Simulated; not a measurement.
# RbHgN3O6, PBE: a self-consistent calculation at fixed positions

Program: an electronic-structure code (development build), plane waves with its own PAW datasets. The cell is strained, with displaced atoms. It was generated, and needn't be a real material.

## Input

Lengths are in Å, energies in eV and positions fractional. Keys for the starting density, mixing and convergence are left out.

```yaml
crystal:
  lattice:
    - [5.359328, 0.066544, 0.040727]
    - [0.066544, 5.306286, 0.090066]
    - [0.040727, 0.090066, 5.387618]
  atoms:
    - { symbol: Rb, position: [0.003392, 0.010669, 0.990428] }
    - { symbol: Hg, position: [0.488938, 0.511819, 0.50578] }
    - { symbol: "N", position: [0.011879, 0.488962, 0.475382] }
    - { symbol: "N", position: [0.503433, 0.008208, 0.516019] }
    - { symbol: "N", position: [0.482759, 0.505717, 0.015595] }
    - { symbol: O, position: [0.006996, 0.200316, 0.479652] }
    - { symbol: O, position: [0.986111, 0.7509, 0.507081] }
    - { symbol: O, position: [0.488365, 0.981046, 0.24953] }
    - { symbol: O, position: [0.493545, 0.011881, 0.767413] }
    - { symbol: O, position: [0.227756, 0.501663, 0.005587] }
    - { symbol: O, position: [0.776746, 0.541749, 0.997515] }
kpoints:
  mp_grid: { grid: [4, 4, 4], shift: [0.0, 0.0, 0.5] }
magnetization:
  spin_polarized: false
scf:
  occupations: { method: fermi_dirac }
  lower_state_search: "off"
hamiltonian:
  pseudopotentials: { kind: paw }
  xc: pbe
basis:
  ecutwfc: 420
```

## Result

- Free energy: -21613.4960 eV per cell, -1964.8633 eV per atom (its zero depends on the PAW datasets)
- Energy extrapolated to zero smearing: -21613.2930 eV per cell
- Valence electrons: 80
- k-points at the start of the run: 32
- Spin: not polarised

Electrons near each atom are the smooth valence density's integral over a sphere (radii in Å: Rb 1.40, Hg 1.40, N 1.02, O 0.95). The spheres may overlap, only waves up to 11 Å⁻¹ are summed, and the values aren't ionic charges.

| Atom | Electrons |
|---|---|
| Rb 1 | 7.49 |
| Hg 2 | 18.45 |
| N 3 | 4.83 |
| N 4 | 5.07 |
| N 5 | 4.86 |
| O 6 | 5.42 |
| O 7 | 5.55 |
| O 8 | 5.48 |
| O 9 | 5.62 |
| O 10 | 5.61 |
| O 11 | 5.37 |

Long-wave Fourier components of the smooth valence density, as its integral over the cell times exp(-iG·r), in electrons:

| h k l | d, Å | Re | Im |
|---|---|---|---|
| 0 0 1 | 5.385 | -13.7 | -0.29 |
| 1 0 0 | 5.358 | -12.6 | -2.31 |
| 0 1 0 | 5.303 | -12.6 | 2.33 |
| 0 1 1 | 3.843 | 5.88 | 1.21 |
| 1 0 1 | 3.826 | 7.20 | -0.63 |
| 1 1 0 | 3.816 | 5.03 | -0.16 |
| 1 0 -1 | 3.771 | 8.15 | 1.65 |
| 1 -1 0 | 3.723 | 8.38 | 2.57 |
| 0 1 -1 | 3.717 | 5.56 | -0.81 |
| 1 1 1 | 3.165 | -4.32 | 0.13 |
| 1 -1 -1 | 3.082 | -3.39 | -2.03 |
| 1 1 -1 | 3.064 | -1.36 | -0.64 |
| 1 -1 1 | 3.044 | -0.02 | -0.98 |
| 0 0 2 | 2.692 | 30.7 | 0.75 |

This state isn't known to be the ground state.
